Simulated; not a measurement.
# As4Si2Zn2, r2SCAN: a self-consistent calculation at fixed positions

Program: an electronic-structure code (development build), plane waves with its own PAW datasets. The cell is a known structure type with other elements put in, then strained and with its atoms displaced. It was generated, and needn't be a real material.

## Input

Lengths are in Å, energies in eV and positions fractional. Keys for the starting density, mixing and convergence are left out.

```yaml
crystal:
  lattice:
    - [0.054077, 5.593958, -0.040755]
    - [5.667735, 0.054077, 0.145205]
    - [2.718133, 2.864089, -5.685272]
  atoms:
    - { symbol: As, position: [0.406955, 0.422418, 0.748199] }
    - { symbol: As, position: [0.59238, 0.086565, 0.265544] }
    - { symbol: As, position: [0.911537, 0.893212, 0.760792] }
    - { symbol: As, position: [0.157219, 0.605638, 0.280088] }
    - { symbol: Si, position: [0.47161, 0.494274, 0.000136] }
    - { symbol: Si, position: [0.295354, 0.749181, 0.527749] }
    - { symbol: Zn, position: [0.989595, 0.964706, 0.024024] }
    - { symbol: Zn, position: [0.757798, 0.235691, 0.520763] }
kpoints:
  mp_grid: { grid: [4, 4, 3], shift: [0.0, 0.0, 0.0] }
magnetization:
  spin_polarized: false
scf:
  occupations: { method: tetrahedron }
  lower_state_search: "off"
hamiltonian:
  pseudopotentials: { kind: paw }
  xc: r2scan
basis:
  ecutwfc: 500
```

## Result

- Free energy: -27387.5458 eV per cell, -3423.4432 eV per atom (its zero depends on the PAW datasets)
- Valence electrons: 92
- k-points at the start of the run: 26
- Spin: not polarised

Electrons near each atom are the smooth valence density's integral over a sphere (radii in Å: As 1.40, Si 1.40, Zn 1.40). The spheres may overlap, only waves up to 11 Å⁻¹ are summed, and the values aren't ionic charges.

| Atom | Electrons |
|---|---|
| As 1 | 14.55 |
| As 2 | 14.30 |
| As 3 | 14.24 |
| As 4 | 14.22 |
| Si 5 | 3.47 |
| Si 6 | 3.71 |
| Zn 7 | 11.37 |
| Zn 8 | 11.23 |

Long-wave Fourier components of the smooth valence density, as the integral over the cell of the density times exp(-iG·r), in electrons:

| h k l | d, Å | Re | Im |
|---|---|---|---|
| 0 0 1 | 5.731 | -3.03 | 0.48 |
| 0 1 0 | 5.181 | 8.17 | -2.40 |
| 1 0 1 | 5.056 | 4.53 | -3.51 |
| 1 0 0 | 4.997 | 4.33 | 4.28 |
| 0 1 1 | 4.977 | 8.70 | 6.04 |
| 1 1 1 | 4.019 | 1.31 | 14.5 |
| 1 -1 0 | 3.940 | 0.52 | 4.56 |
| 1 1 0 | 3.330 | 24.9 | 42.8 |
| 1 -1 1 | 3.319 | 27.0 | 35.9 |
| 1 1 2 | 3.252 | 7.70 | -41.2 |
| 0 1 -1 | 3.244 | 7.21 | 12.4 |
| 1 -1 -1 | 3.179 | 19.3 | -41.8 |
| 1 0 2 | 3.177 | 13.7 | 9.73 |
| 1 0 -1 | 3.133 | 11.2 | -7.50 |

This state isn't known to be the ground state.
